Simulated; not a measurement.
# B4Tb2C4Hg, PBE: a self-consistent calculation at fixed positions

Program: an electronic-structure code (development build), plane waves with its own PAW datasets. The cell is a crystal's, with a point defect. It was generated, and needn't be a real material.

## Input

Lengths are in Å, energies in eV and positions fractional. Keys for the starting density, mixing and convergence are left out.

```yaml
crystal:
  lattice:
    - [5.735133, -0.053366, 0.000543]
    - [-0.053366, 5.833864, 0.112975]
    - [0.000354, 0.07369, 3.675055]
  atoms:
    - { symbol: B, position: [0.357659, 0.858571, 0.495748] }
    - { symbol: B, position: [0.129476, 0.358877, 0.499568] }
    - { symbol: B, position: [0.631687, 0.131517, 0.491317] }
    - { symbol: B, position: [0.867612, 0.648377, 0.473035] }
    - { symbol: Tb, position: [0.006227, 0.011203, 0.992293] }
    - { symbol: Tb, position: [0.502883, 0.506188, 0.999601] }
    - { symbol: C, position: [0.157127, 0.643721, 0.526188] }
    - { symbol: C, position: [0.33267, 0.148717, 0.523689] }
    - { symbol: C, position: [0.832852, 0.32934, 0.520592] }
    - { symbol: C, position: [0.648098, 0.839005, 0.480201] }
    - { symbol: Hg, position: [0.526629, 0.983503, 0.977361] }
kpoints:
  mp_grid: { grid: [3, 3, 5], shift: [0.5, 0.5, 0.0] }
magnetization:
  spin_polarized: false
scf:
  occupations: { method: fermi_dirac }
  lower_state_search: "off"
hamiltonian:
  pseudopotentials: { kind: paw }
  xc: pbe
basis:
  ecutwfc: 420
```

## Result

- Free energy: -35313.7359 eV per cell, -3210.3396 eV per atom (its zero depends on the PAW datasets)
- Energy extrapolated to zero smearing: -35312.9685 eV per cell
- Valence electrons: 86
- k-points at the start of the run: 23
- Spin: not polarised

Electrons near each atom are the smooth valence density's integral over a sphere (radii in Å: B 1.15, Tb 1.40, C 1.06, Hg 1.40). The spheres may overlap, only waves up to 11 Å⁻¹ are summed, and the values aren't ionic charges.

| Atom | Electrons |
|---|---|
| B 1 | 3.59 |
| B 2 | 3.19 |
| B 3 | 3.74 |
| B 4 | 3.06 |
| Tb 5 | 17.02 |
| Tb 6 | 16.98 |
| C 7 | 3.96 |
| C 8 | 4.05 |
| C 9 | 3.90 |
| C 10 | 4.20 |
| Hg 11 | 19.63 |

Long-wave Fourier components of the smooth valence density, as its integral over the cell times exp(-iG·r), in electrons:

| h k l | d, Å | Re | Im |
|---|---|---|---|
| 0 1 0 | 5.830 | 17.4 | 1.25 |
| 1 0 0 | 5.734 | -17.0 | 2.35 |
| 1 -1 0 | 4.126 | 6.58 | 5.22 |
| 1 1 0 | 4.051 | 6.33 | -1.61 |
| 0 0 1 | 3.673 | 22.9 | 3.17 |
| 0 1 1 | 3.164 | 13.0 | 3.12 |
| 1 0 1 | 3.094 | -11.8 | 1.07 |
| 1 0 -1 | 3.092 | -12.9 | 2.91 |
| 0 1 -1 | 3.054 | 11.6 | -1.04 |
| 0 2 0 | 2.915 | 29.9 | -0.50 |
| 2 0 0 | 2.867 | 29.2 | -5.61 |
| 1 -1 -1 | 2.782 | 15.7 | 4.95 |
| 1 1 1 | 2.760 | 14.7 | -1.61 |
| 1 -1 1 | 2.707 | 14.9 | 1.76 |

This state isn't known to be the ground state.
